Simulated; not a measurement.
# CsI2O6, r2SCAN: a self-consistent calculation at fixed positions

Program: an electronic-structure code (development build), plane waves with its own PAW datasets. The cell is a crystal's, with a point defect. It was generated, and needn't be a real material.

## Input

Lengths are in Å, energies in eV and positions fractional. Keys for the starting density, mixing and convergence are left out.

```yaml
crystal:
  lattice:
    - [6.747249, 3.879917, 5.541218]
    - [-3.38477, 1.958552, 2.771112]
    - [0.01053, -3.88626, 2.762195]
  atoms:
    - { symbol: Cs, position: [0.152426, 0.30929, 0.318912] }
    - { symbol: I, position: [0.416433, 0.798973, 0.796647] }
    - { symbol: I, position: [0.893814, 0.796624, 0.800986] }
    - { symbol: O, position: [0.398828, 0.429065, 0.838317] }
    - { symbol: O, position: [0.89743, 0.400452, 0.845558] }
    - { symbol: O, position: [0.402498, 0.829958, 0.418687] }
    - { symbol: O, position: [0.920493, 0.801556, 0.381484] }
    - { symbol: O, position: [0.206729, 0.802804, 0.835409] }
    - { symbol: O, position: [0.708305, 0.841532, 0.802181] }
kpoints:
  mp_grid: { grid: [2, 4, 4], shift: [0.5, 0.0, 0.5] }
magnetization:
  spin_polarized: false
scf:
  occupations: { method: fermi_dirac }
  lower_state_search: "off"
hamiltonian:
  pseudopotentials: { kind: paw }
  xc: r2scan
total_charge: 2
basis:
  ecutwfc: 500
```

## Result

- Free energy: -24142.6187 eV per cell, -2682.5132 eV per atom (its zero depends on the PAW datasets)
- Energy extrapolated to zero smearing: -24142.3592 eV per cell
- Valence electrons: 77
- k-points at the start of the run: 16
- Spin: not polarised

Electrons near each atom are the smooth valence density's integral over a sphere (radii in Å: Cs 1.40, I 1.40, O 0.95). The spheres may overlap, only waves up to 11 Å⁻¹ are summed, and the values aren't ionic charges.

| Atom | Electrons |
|---|---|
| Cs 1 | 6.63 |
| I 2 | 15.54 |
| I 3 | 15.36 |
| O 4 | 5.58 |
| O 5 | 5.46 |
| O 6 | 5.57 |
| O 7 | 5.38 |
| O 8 | 5.39 |
| O 9 | 5.58 |

Long-wave Fourier components of the smooth valence density, as its integral over the cell times exp(-iG·r), in electrons:

| h k l | d, Å | Re | Im |
|---|---|---|---|
| 1 0 0 | 9.554 | 3.57 | -5.01 |
| 0 1 0 | 4.793 | 5.27 | 33.2 |
| 2 0 0 | 4.777 | 6.01 | 32.7 |
| 0 0 1 | 4.768 | 7.03 | 31.7 |
| 1 1 0 | 4.288 | -5.84 | -0.86 |
| 1 -1 0 | 4.280 | 1.92 | 5.91 |
| 1 0 1 | 4.277 | -5.63 | -2.46 |
| 1 0 -1 | 4.255 | 4.70 | 7.08 |
| 2 1 0 | 3.388 | -22.3 | 4.45 |
| 2 0 1 | 3.386 | -22.7 | 4.56 |
| 0 1 1 | 3.381 | -24.5 | 3.72 |
| 0 1 -1 | 3.380 | 17.8 | -0.45 |
| 2 -1 0 | 3.379 | 19.4 | -3.19 |
| 2 0 -1 | 3.364 | 18.0 | 2.49 |

This state isn't known to be the ground state.
